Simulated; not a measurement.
# Hg3Sr3O6, r2SCAN: a self-consistent calculation at fixed positions

Program: an electronic-structure code (development build), plane waves with its own PAW datasets. The cell is strained, with displaced atoms. It was generated, and needn't be a real material. It carries a charge of -2 e.

## Input

Lengths are in Å, energies in eV and positions fractional. Keys for the starting density, mixing and convergence are left out.

```yaml
crystal:
  lattice:
    - [3.757472, 0.007834, -0.009948]
    - [-1.871952, 3.247793, 0.00101]
    - [-0.049286, -0.022679, 18.52434]
  atoms:
    - { symbol: Hg, position: [0.388636, 0.006233, 0.668266] }
    - { symbol: Hg, position: [0.001812, 0.375592, 0.335219] }
    - { symbol: Hg, position: [0.617628, 0.617276, 0.00416] }
    - { symbol: Sr, position: [0.36227, 0.006371, 0.168076] }
    - { symbol: Sr, position: [0.051506, 0.413434, 0.832689] }
    - { symbol: Sr, position: [0.647383, 0.621396, 0.503605] }
    - { symbol: O, position: [0.609476, 0.602115, 0.114542] }
    - { symbol: O, position: [0.381038, 0.043851, 0.765974] }
    - { symbol: O, position: [0.000155, 0.368529, 0.433586] }
    - { symbol: O, position: [0.600935, 0.610366, 0.903727] }
    - { symbol: O, position: [0.000476, 0.366235, 0.226432] }
    - { symbol: O, position: [0.347427, 0.98657, 0.561702] }
kpoints:
  mp_grid: { grid: [6, 6, 1], shift: [0.0, 0.5, 0.5] }
magnetization:
  spin_polarized: false
scf:
  occupations: { method: fermi_dirac, width: 0.0145 }
  lower_state_search: "off"
hamiltonian:
  pseudopotentials: { kind: paw }
  xc: r2scan
total_charge: -2
basis:
  ecutwfc: 500
```

## Result

- Free energy: -55543.6190 eV per cell, -4628.6349 eV per atom (its zero depends on the PAW datasets)
- Energy extrapolated to zero smearing: -55543.6166 eV per cell
- Valence electrons: 128
- k-points at the start of the run: 18
- Spin: not polarised

Electrons near each atom are the smooth valence density's integral over a sphere (radii in Å: Hg 1.40, Sr 1.40, O 0.95). The spheres may overlap, only waves up to 11 Å⁻¹ are summed, and the values aren't ionic charges.

| Atom | Electrons |
|---|---|
| Hg 1 | 19.19 |
| Hg 2 | 19.13 |
| Hg 3 | 19.03 |
| Sr 4 | 8.37 |
| Sr 5 | 8.24 |
| Sr 6 | 8.25 |
| O 7 | 5.75 |
| O 8 | 5.85 |
| O 9 | 5.83 |
| O 10 | 5.81 |
| O 11 | 5.73 |
| O 12 | 5.76 |

Long-wave Fourier components of the smooth valence density, as the integral over the cell of the density times exp(-iG·r), in electrons:

| h k l | d, Å | Re | Im |
|---|---|---|---|
| 0 0 1 | 18.524 | -0.24 | -0.79 |
| 0 0 2 | 9.262 | -0.58 | -1.68 |
| 0 0 3 | 6.175 | 16.1 | -1.54 |
| 0 0 4 | 4.631 | -0.13 | 1.62 |
| 0 0 5 | 3.705 | 0.98 | 3.32 |
| 1 0 0 | 3.259 | -12.5 | -2.52 |
| 0 1 0 | 3.252 | -13.5 | -2.29 |
| 1 -1 0 | 3.248 | -9.69 | -1.09 |
| 1 0 -1 | 3.213 | -25.4 | 37.8 |
| 1 0 1 | 3.207 | -4.60 | -9.50 |
| 0 1 -1 | 3.204 | -5.84 | -6.92 |
| 0 1 1 | 3.201 | -23.5 | 38.1 |
| 1 -1 -1 | 3.201 | 7.98 | 1.16 |
| 1 -1 1 | 3.197 | 45.7 | 0.17 |

This state isn't known to be the ground state.
